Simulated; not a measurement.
# BiH, HSE06: a self-consistent calculation at fixed positions

Program: an electronic-structure code (development build), plane waves with its own PAW datasets. The cell is a known structure type with other elements put in, then strained and with its atoms displaced. It was generated, and needn't be a real material.

## Input

Lengths are in Å, energies in eV and positions fractional. Keys for the starting density, mixing and convergence are left out.

```yaml
crystal:
  lattice:
    - [0.036139, 2.49216, 2.558193]
    - [2.578976, -0.089616, 2.683947]
    - [2.43744, 2.476378, 0.05192]
  atoms:
    - { symbol: Bi, position: [0.921365, 0.006305, 0.01359] }
    - { symbol: H, position: [0.459202, 0.482052, 0.502049] }
kpoints:
  mp_grid: { grid: [4, 4, 4], shift: [0, 0, 0] }
magnetization:
  spin_polarized: false
scf:
  occupations: { method: fermi_dirac }
hamiltonian:
  pseudopotentials: { kind: paw }
  xc: hse06
basis:
  ecutwfc: 420
```

## Result

The hybrid ran on the mesh above. Its free energy and density were then corrected to a 6×6×6 mesh, by adding the change that a PBE run showed between the two meshes.

- Free energy: -12414.7080 eV per cell, -6207.3540 eV per atom (its zero depends on the PAW datasets)
- Valence electrons: 16
- k-points at the start of the run: 36
- Spin: not polarised

Electrons near each atom are the smooth valence density's integral over a sphere (radii in Å: Bi 1.40, H 0.66). The spheres may overlap, only waves up to 11 Å⁻¹ are summed, and the values aren't ionic charges.

| Atom | Electrons |
|---|---|
| Bi 1 | 12.70 |
| H 2 | 0.55 |

Long-wave Fourier components of the smooth valence density, as its integral over the cell times exp(-iG·r), in electrons:

| h k l | d, Å | Re | Im |
|---|---|---|---|
| 0 1 0 | 3.067 | 7.35 | -0.40 |
| 1 1 1 | 2.925 | 6.51 | 2.53 |
| 1 0 0 | 2.873 | 5.96 | 3.38 |
| 0 0 1 | 2.845 | 6.73 | -0.62 |
| 1 1 0 | 2.590 | 6.45 | 3.09 |
| 1 0 1 | 2.527 | 6.39 | 2.67 |
| 0 1 1 | 2.484 | 6.73 | -0.71 |
| 1 2 1 | 1.858 | 3.89 | 1.39 |
| 0 1 -1 | 1.833 | 4.02 | 0.22 |
| 1 -1 0 | 1.808 | 3.41 | 1.86 |
| 2 1 1 | 1.785 | 2.53 | 2.83 |
| 1 1 2 | 1.737 | 3.42 | 1.02 |
| 1 0 -1 | 1.734 | 3.02 | 1.86 |
| 1 2 0 | 1.602 | 2.26 | 0.97 |

This state isn't known to be the ground state.
